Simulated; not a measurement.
# Ag5O10Cu5, r2SCAN: a self-consistent calculation at fixed positions

Program: an electronic-structure code (development build), plane waves with its own PAW datasets. The cell is a slab in vacuum. It was generated, and needn't be a real material.

## Input

Lengths are in Å, energies in eV and positions fractional. Keys for the starting density, mixing and convergence are left out.

```yaml
crystal:
  lattice:
    - [3.082169, 0.0, 0.0]
    - [-1.649953, -2.728014, 0.0]
    - [0.0, 0.0, 47.67563642]
  atoms:
    - { symbol: Ag, position: [0.12169, 0.855534, 0.22726518] }
    - { symbol: Ag, position: [0.534277, 0.543386, 0.35636424] }
    - { symbol: Ag, position: [0.877365, 0.134191, 0.48762444] }
    - { symbol: Ag, position: [0.297946, 0.833195, 0.61986052] }
    - { symbol: Ag, position: [0.777456, 0.56881, 0.75631155] }
    - { symbol: O, position: [0.199016, 0.874297, 0.2660806] }
    - { symbol: O, position: [0.555591, 0.494291, 0.39729821] }
    - { symbol: O, position: [0.932418, 0.192016, 0.53071157] }
    - { symbol: O, position: [0.351557, 0.856972, 0.664321] }
    - { symbol: O, position: [0.747495, 0.547402, 0.79884066] }
    - { symbol: O, position: [0.074295, 0.821774, 0.17828813] }
    - { symbol: O, position: [0.561489, 0.527596, 0.31319992] }
    - { symbol: O, position: [0.90218, 0.210089, 0.43940414] }
    - { symbol: O, position: [0.309414, 0.859902, 0.57585517] }
    - { symbol: O, position: [0.658041, 0.498546, 0.70957283] }
    - { symbol: Cu, position: [0.767822, 0.135282, 0.28760775] }
    - { symbol: Cu, position: [0.215807, 0.8648, 0.41995917] }
    - { symbol: Cu, position: [0.672284, 0.587299, 0.55439987] }
    - { symbol: Cu, position: [0.008891, 0.162866, 0.68443223] }
    - { symbol: Cu, position: [0.448261, 0.813186, 0.82171187] }
kpoints:
  mp_grid: { grid: [7, 7, 1], shift: [0.5, 0.0, 0.0] }
magnetization:
  spin_polarized: false
scf:
  occupations: { method: fermi_dirac }
  lower_state_search: "off"
hamiltonian:
  pseudopotentials: { kind: paw }
  xc: r2scan
efield:
  axis: 3
  dipole_correction: true
basis:
  ecutwfc: 500
```

## Result

- Free energy: -76835.9644 eV per cell, -3841.7982 eV per atom (its zero depends on the PAW datasets)
- Energy extrapolated to zero smearing: -76835.6099 eV per cell
- Valence electrons: 250
- k-points at the start of the run: 25
- Spin: not polarised

Electrons near each atom are the smooth valence density's integral over a sphere (radii in Å: Ag 1.40, O 0.95, Cu 1.40). The spheres may overlap, only waves up to 11 Å⁻¹ are summed, and the values aren't ionic charges.

| Atom | Electrons |
|---|---|
| Ag 1 | 18.18 |
| Ag 2 | 18.17 |
| Ag 3 | 17.98 |
| Ag 4 | 18.02 |
| Ag 5 | 18.00 |
| O 6 | 5.71 |
| O 7 | 5.62 |
| O 8 | 5.55 |
| O 9 | 5.60 |
| O 10 | 5.59 |
| O 11 | 5.12 |
| O 12 | 5.54 |
| O 13 | 5.56 |
| O 14 | 5.59 |
| O 15 | 5.48 |
| Cu 16 | 18.80 |
| Cu 17 | 18.83 |
| Cu 18 | 18.71 |
| Cu 19 | 18.67 |
| Cu 20 | 18.41 |

Long-wave Fourier components of the smooth valence density, as its integral over the cell times exp(-iG·r), in electrons:

| h k l | d, Å | Re | Im |
|---|---|---|---|
| 0 0 1 | 47.676 | -104 | 7.88 |
| 0 0 2 | 23.838 | -49.7 | 11.0 |
| 0 0 3 | 15.892 | 2.02 | 1.61 |
| 0 0 4 | 11.919 | 20.9 | -12.8 |
| 0 0 5 | 9.535 | 18.1 | -13.9 |
| 0 0 6 | 7.946 | -3.01 | 2.03 |
| 0 0 7 | 6.811 | 5.24 | 30.3 |
| 0 0 8 | 5.960 | -25.7 | -10.8 |
| 0 0 9 | 5.297 | 0.63 | -4.44 |
| 0 0 10 | 4.768 | 6.53 | -4.27 |
| 0 0 11 | 4.334 | 2.70 | -9.82 |
| 0 0 12 | 3.973 | 10.2 | 0.30 |
| 0 0 13 | 3.667 | 2.72 | 20.8 |
| 0 0 14 | 3.405 | 0.97 | 39.5 |

This state isn't known to be the ground state.
